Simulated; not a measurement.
# TeBr3, PBE0: a self-consistent calculation at fixed positions

Program: an electronic-structure code (development build), plane waves with its own PAW datasets. The system is an isolated atom, molecule or cluster in a periodic box.

## Input

Lengths are in Å, energies in eV and positions fractional. Keys for the starting density, mixing and convergence are left out.

```yaml
crystal:
  lattice:
    - [12.708076, 0.0, 0.0]
    - [0.0, 12.708076, 0.0]
    - [0.0, 0.0, 12.708076]
  atoms:
    - { symbol: Te, position: [0.5, 0.5, 0.5] }
    - { symbol: Br, position: [0.68873531, 0.5, 0.577535638] }
    - { symbol: Br, position: [0.405632345, 0.663449573, 0.577535638] }
    - { symbol: Br, position: [0.405632345, 0.336550427, 0.577535638] }
kpoints:
  mp_grid: { grid: [1, 1, 1], shift: [0, 0, 0] }
magnetization:
  spin_polarized: false
scf:
  occupations: { method: fermi_dirac }
hamiltonian:
  pseudopotentials: { kind: paw }
  xc: pbe0
basis:
  ecutwfc: 420
```

## Result

- Free energy: -15337.9442 eV per cell, -3834.4861 eV per atom (its zero depends on the PAW datasets)
- Valence electrons: 37
- k-points at the start of the run: 1
- Spin: not polarised

Electrons near each atom are the smooth valence density's integral over a sphere (radii in Å: Te 1.40, Br 1.40). The spheres may overlap, only waves up to 11 Å⁻¹ are summed, and the values aren't ionic charges.

| Atom | Electrons |
|---|---|
| Te 1 | 13.85 |
| Br 2 | 6.00 |
| Br 3 | 6.00 |
| Br 4 | 6.00 |

Long-wave Fourier components of the smooth valence density, as its integral over the cell times exp(-iG·r), in electrons:

| h k l | d, Å | Re | Im |
|---|---|---|---|
| 0 0 1 | 12.708 | -33.0 | 9.47 |
| 0 1 0 | 12.708 | -28.9 | 0.00 |
| 1 0 0 | 12.708 | -28.8 | -1.27 |
| 0 1 1 | 8.986 | 26.1 | -6.14 |
| 0 1 -1 | 8.986 | 26.1 | 6.14 |
| 1 0 1 | 8.986 | 26.6 | -5.07 |
| 1 0 -1 | 8.986 | 25.5 | 7.21 |
| 1 1 0 | 8.986 | 22.5 | -2.20 |
| 1 -1 0 | 8.986 | 22.5 | -2.20 |
| 1 1 1 | 7.337 | -19.8 | 5.43 |
| 1 1 -1 | 7.337 | -21.7 | -1.71 |
| 1 -1 1 | 7.337 | -19.8 | 5.43 |
| 1 -1 -1 | 7.337 | -21.7 | -1.71 |
| 0 0 2 | 6.354 | 23.3 | -14.3 |

This state isn't known to be the ground state.
